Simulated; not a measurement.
# Li4P2Cu2, a composed functional +U: a self-consistent calculation at fixed positions

Program: an electronic-structure code (development build), plane waves with its own PAW datasets. The cell is a known structure type with other elements put in, at an estimated volume. It was generated, and needn't be a real material.

## Input

Lengths are in Å, energies in eV and positions fractional. Keys for the starting density, mixing and convergence are left out.

```yaml
crystal:
  lattice:
    - [2.00343865, 3.47005481, 0.0]
    - [-2.00343865, 3.47005481, 0.0]
    - [0.0, 0.0, 7.65120404]
  atoms:
    - { symbol: Li, position: [0.3333, 0.3334, 0.58] }
    - { symbol: Li, position: [0.6667, 0.6666, 0.42] }
    - { symbol: Li, position: [0.3333, 0.3334, 0.88] }
    - { symbol: Li, position: [0.6667, 0.6666, 0.12] }
    - { symbol: P, position: [0.3333, 0.3334, 0.24] }
    - { symbol: P, position: [0.6667, 0.6666, 0.76] }
    - { symbol: Cu, position: [0.0, 0.0, 0.229], spin: 1.0 }
    - { symbol: Cu, position: [0.0, 0.0, 0.771], spin: -1.0 }
kpoints:
  mp_grid: { grid: [5, 5, 3], shift: [0.0, 0.0, 0.5] }
magnetization:
  spin_polarized: true
scf:
  occupations: { method: gaussian, width: 0.0394 }
  lower_state_search: "off"
hamiltonian:
  pseudopotentials: { kind: paw }
  xc:
    exchange: { pbe: { weight: 1.0, kappa: 0.654, mu: 0.1257 } }
    correlation: { lda: 1.0 }
  hubbard:
    projectors: all-electron-ortho-atomic
    sites: [{ species: Cu, l: d, u: 6.55, j: 0.98 }]
basis:
  ecutwfc: 420
```

## Result

- Free energy: -15560.6823 eV per cell, -1945.0853 eV per atom (its zero depends on the PAW datasets)
- Energy extrapolated to zero smearing: -15560.6823 eV per cell
- Valence electrons: 60
- k-points at the start of the run: 24
- Spin: collinear, with every site's spin moment under 0.01 μB

Electrons near each atom are the smooth valence density's integral over a sphere (radii in Å: Li 1.40, P 1.39, Cu 1.40). The spheres may overlap, only waves up to 11 Å⁻¹ are summed, and the values aren't ionic charges.

| Atom | Electrons |
|---|---|
| Li 1 | 2.85 |
| Li 2 | 2.85 |
| Li 3 | 3.14 |
| Li 4 | 3.14 |
| P 5 | 4.80 |
| P 6 | 4.80 |
| Cu 7 | 18.84 |
| Cu 8 | 18.84 |

Long-wave Fourier components of the smooth valence density, as the integral over the cell of the density times exp(-iG·r), in electrons:

| h k l | d, Å | Re | Im |
|---|---|---|---|
| 0 0 1 | 7.651 | 4.56 | 0.00 |
| 0 0 2 | 3.826 | -34.0 | 0.00 |
| 0 1 0 | 3.470 | 24.5 | 0.00 |
| 1 1 0 | 3.470 | 24.5 | 0.00 |
| 1 0 0 | 3.470 | 24.5 | 0.00 |
| 0 1 1 | 3.160 | 4.39 | 0.00 |
| 0 1 -1 | 3.160 | 3.77 | 0.00 |
| 1 1 1 | 3.160 | 3.77 | 0.00 |
| 1 1 -1 | 3.160 | 4.39 | 0.00 |
| 1 0 1 | 3.160 | 4.39 | 0.00 |
| 1 0 -1 | 3.160 | 3.77 | 0.00 |
| 0 1 2 | 2.570 | -25.7 | 0.00 |
| 0 1 -2 | 2.570 | -26.2 | 0.00 |
| 1 1 2 | 2.570 | -26.2 | 0.00 |

This state isn't known to be the ground state.
